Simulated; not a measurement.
# BaSnAg2Se4, Hartree-Fock: a self-consistent calculation at fixed positions

Program: an electronic-structure code (development build), plane waves with its own PAW datasets. The cell is strained, with displaced atoms. It was generated, and needn't be a real material.

## Input

Lengths are in Å, energies in eV and positions fractional. Keys for the starting density, mixing and convergence are left out.

```yaml
crystal:
  lattice:
    - [-3.500625, 3.867608, 4.240771]
    - [3.486658, -3.876339, 4.236705]
    - [3.446074, 3.824582, -4.248625]
  atoms:
    - { symbol: Ba, position: [0.04282, 0.978436, 0.0187] }
    - { symbol: Sn, position: [0.537297, 0.557581, 0.122938] }
    - { symbol: Ag, position: [0.631562, 0.14954, 0.4849] }
    - { symbol: Ag, position: [0.272557, 0.831166, 0.488024] }
    - { symbol: Se, position: [0.52315, 0.558249, 0.433438] }
    - { symbol: Se, position: [0.174156, 0.187567, 0.631643] }
    - { symbol: Se, position: [0.468834, 0.866029, 0.03806] }
    - { symbol: Se, position: [0.858779, 0.442517, 0.004515] }
kpoints:
  mp_grid: { grid: [2, 2, 2], shift: [0, 0, 0] }
magnetization:
  spin_polarized: false
scf:
  occupations: { method: gaussian, width: 0.2472 }
hamiltonian:
  pseudopotentials: { kind: paw }
  xc: hf
basis:
  ecutwfc: 420
```

## Result

The hybrid ran on the mesh above. Its free energy and density were then corrected to a 3×4×4 mesh, by adding the change that a PBE run showed between the two meshes.

- Free energy: -48638.0625 eV per cell, -6079.7578 eV per atom (its zero depends on the PAW datasets)
- Valence electrons: 126
- k-points at the start of the run: 8
- Spin: not polarised

Electrons near each atom are the smooth valence density's integral over a sphere (radii in Å: Ba 1.40, Sn 1.40, Ag 1.40, Se 1.40). The spheres may overlap, only waves up to 11 Å⁻¹ are summed, and the values aren't ionic charges.

| Atom | Electrons |
|---|---|
| Ba 1 | 7.26 |
| Sn 2 | 12.49 |
| Ag 3 | 18.18 |
| Ag 4 | 18.09 |
| Se 5 | 15.49 |
| Se 6 | 15.12 |
| Se 7 | 15.33 |
| Se 8 | 15.07 |

Long-wave Fourier components of the smooth valence density, as its integral over the cell times exp(-iG·r), in electrons:

| h k l | d, Å | Re | Im |
|---|---|---|---|
| 0 1 -1 | 5.702 | -31.6 | -0.35 |
| 1 0 0 | 5.691 | -30.8 | -5.79 |
| 1 0 -1 | 5.375 | 4.49 | -2.28 |
| 0 1 0 | 5.357 | 2.30 | 3.39 |
| 1 -1 0 | 5.187 | -10.3 | -3.25 |
| 0 0 1 | 5.112 | -12.9 | -10.3 |
| 1 1 -1 | 4.239 | -17.4 | -4.31 |
| 1 -1 1 | 3.846 | 1.08 | 5.97 |
| 1 -1 -1 | 3.466 | -3.24 | 1.33 |
| 2 0 -1 | 3.284 | 22.3 | 46.5 |
| 0 2 -1 | 3.280 | 22.9 | 43.1 |
| 1 1 -2 | 3.269 | 31.6 | -30.5 |
| 1 1 0 | 3.257 | 17.3 | -35.6 |
| 1 -2 1 | 3.143 | 19.7 | 22.1 |

This state isn't known to be the ground state.
